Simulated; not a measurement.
# SbMn2Na3O6, PBE with spin-orbit coupling: a self-consistent calculation at fixed positions

Program: an electronic-structure code (development build), plane waves with its own PAW datasets. The cell is strained, with displaced atoms. It was generated, and needn't be a real material.

## Input

Lengths are in Å, energies in eV and positions fractional. Keys for the starting density, mixing and convergence are left out.

```yaml
crystal:
  lattice:
    - [2.676096, 4.62647, -0.05823]
    - [2.774476, -4.683418, -0.01521]
    - [1.916847, 0.005223, -5.384041]
  atoms:
    - { symbol: Sb, position: [0.001749, 0.999771, 0.018059] }
    - { symbol: Mn, position: [0.683223, 0.335875, 0.985523] }
    - { symbol: Mn, position: [0.336181, 0.67668, 0.996082] }
    - { symbol: Na, position: [0.517572, 0.506054, 0.50691] }
    - { symbol: Na, position: [0.821687, 0.163474, 0.499666] }
    - { symbol: Na, position: [0.161629, 0.831141, 0.481227] }
    - { symbol: O, position: [0.632348, 0.955114, 0.199563] }
    - { symbol: O, position: [0.045599, 0.358266, 0.787246] }
    - { symbol: O, position: [0.367561, 0.054124, 0.794884] }
    - { symbol: O, position: [0.947662, 0.629828, 0.202567] }
    - { symbol: O, position: [0.751587, 0.758858, 0.797108] }
    - { symbol: O, position: [0.244787, 0.245231, 0.191523] }
kpoints:
  mp_grid: { grid: [4, 4, 4], shift: [0.0, 0.5, 0.5] }
magnetization:
  noncollinear: true
  spin_orbit: true
scf:
  occupations: { method: gaussian, width: 0.0249 }
hamiltonian:
  pseudopotentials: { kind: paw_fr }
  xc: pbe
basis:
  ecutwfc: 420
```

## Result

- Free energy: -22148.0062 eV per cell, -1845.6672 eV per atom (its zero depends on the PAW datasets)
- Energy extrapolated to zero smearing: -22148.0000 eV per cell
- Valence electrons: 108
- k-points at the start of the run: 32
- Spin: spinor wavefunctions, with every site's spin moment under 0.01 μB

Electrons near each atom are the smooth valence density's integral over a sphere (radii in Å: Sb 1.40, Mn 1.40, Na 1.40, O 0.95). The spheres may overlap, only waves up to 11 Å⁻¹ are summed, and the values aren't ionic charges.

| Atom | Electrons |
|---|---|
| Sb 1 | 14.12 |
| Mn 2 | 14.58 |
| Mn 3 | 14.54 |
| Na 4 | 8.44 |
| Na 5 | 8.51 |
| Na 6 | 8.50 |
| O 7 | 5.74 |
| O 8 | 5.69 |
| O 9 | 5.71 |
| O 10 | 5.74 |
| O 11 | 5.66 |
| O 12 | 5.74 |

Long-wave Fourier components of the smooth valence density, as its integral over the cell times exp(-iG·r), in electrons:

| h k l | d, Å | Re | Im |
|---|---|---|---|
| 0 0 1 | 5.357 | 24.2 | -0.12 |
| 1 -1 0 | 4.654 | -0.84 | -0.47 |
| 0 1 0 | 4.523 | 2.97 | 0.34 |
| 1 0 0 | 4.436 | 2.71 | 2.01 |
| 0 1 1 | 4.128 | 2.52 | -2.40 |
| 1 0 1 | 4.088 | -0.62 | -3.37 |
| 1 -1 1 | 3.530 | -2.10 | 0.17 |
| 1 -1 -1 | 3.497 | -1.19 | 1.48 |
| 0 1 -1 | 3.032 | -2.06 | 1.95 |
| 1 0 -1 | 2.995 | 0.76 | 1.49 |
| 1 1 1 | 2.700 | 9.46 | -2.14 |
| 0 1 2 | 2.691 | -4.22 | -0.49 |
| 1 0 2 | 2.687 | -3.91 | -0.56 |
| 1 -2 0 | 2.679 | 4.24 | 0.41 |

A later search on this cell and these settings reached a state 289 meV per atom lower, so the state above isn't the ground state.
